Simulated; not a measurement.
# Sr4Li4Sb4, PBE: a self-consistent calculation at fixed positions

Program: an electronic-structure code (development build), plane waves with its own PAW datasets. The cell matches entry 1528545 of the Crystallography Open Database, at 1.019 times its volume per atom.

## Input

Lengths are in Å, energies in eV and positions fractional. Keys for the starting density, mixing and convergence are left out.

```yaml
crystal:
  lattice:
    - [8.094434, 0.0, 0.0]
    - [0.0, 4.846738, 0.0]
    - [0.0, 0.0, 8.508132]
  atoms:
    - { symbol: Sr, position: [0.0034, 0.25, 0.2909] }
    - { symbol: Sr, position: [0.4966, 0.75, 0.7909] }
    - { symbol: Sr, position: [0.5034, 0.25, 0.2091] }
    - { symbol: Sr, position: [0.9966, 0.75, 0.7091] }
    - { symbol: Li, position: [0.339, 0.75, 0.4243] }
    - { symbol: Li, position: [0.161, 0.25, 0.9243] }
    - { symbol: Li, position: [0.839, 0.75, 0.0757] }
    - { symbol: Li, position: [0.661, 0.25, 0.5757] }
    - { symbol: Sb, position: [0.2752, 0.25, 0.5927] }
    - { symbol: Sb, position: [0.2248, 0.75, 0.0927] }
    - { symbol: Sb, position: [0.7752, 0.25, 0.9073] }
    - { symbol: Sb, position: [0.7248, 0.75, 0.4073] }
kpoints:
  mp_grid: { grid: [3, 4, 2], shift: [0.5, 0.5, 0.5] }
magnetization:
  spin_polarized: false
scf:
  occupations: { method: fermi_dirac }
  lower_state_search: "off"
hamiltonian:
  pseudopotentials: { kind: paw }
  xc: pbe
basis:
  ecutwfc: 420
```

## Result

- Free energy: -40945.2235 eV per cell, -3412.1020 eV per atom (its zero depends on the PAW datasets)
- Energy extrapolated to zero smearing: -40945.2231 eV per cell
- Valence electrons: 112
- k-points at the start of the run: 4
- Spin: not polarised

Electrons near each atom are the smooth valence density's integral over a sphere (radii in Å: Sr 1.40, Li 1.40, Sb 1.40). The spheres may overlap, only waves up to 11 Å⁻¹ are summed, and the values aren't ionic charges.

| Atom | Electrons |
|---|---|
| Sr 1 | 8.01 |
| Sr 2 | 8.01 |
| Sr 3 | 8.01 |
| Sr 4 | 8.01 |
| Li 5 | 2.63 |
| Li 6 | 2.63 |
| Li 7 | 2.63 |
| Li 8 | 2.63 |
| Sb 9 | 13.20 |
| Sb 10 | 13.20 |
| Sb 11 | 13.20 |
| Sb 12 | 13.20 |

Long-wave Fourier components of the smooth valence density, as the integral over the cell of the density times exp(-iG·r), in electrons:

| h k l | d, Å | Re | Im |
|---|---|---|---|
| 1 0 1 | 5.864 | 3.69 | 0.00 |
| 1 0 -1 | 5.864 | 3.69 | 0.00 |
| 0 0 2 | 4.254 | 0.81 | 0.00 |
| 0 1 1 | 4.211 | 4.40 | 0.00 |
| 0 1 -1 | 4.211 | -4.40 | 0.00 |
| 2 0 0 | 4.047 | -21.3 | 0.00 |
| 1 0 2 | 3.766 | -32.5 | 0.00 |
| 1 0 -2 | 3.766 | 32.5 | 0.00 |
| 1 1 1 | 3.736 | 28.6 | 0.00 |
| 1 1 -1 | 3.736 | 28.6 | 0.00 |
| 1 -1 1 | 3.736 | -28.6 | 0.00 |
| 1 -1 -1 | 3.736 | -28.6 | 0.00 |
| 2 0 1 | 3.655 | -4.71 | 0.00 |
| 2 0 -1 | 3.655 | 4.71 | 0.00 |

This state isn't known to be the ground state.
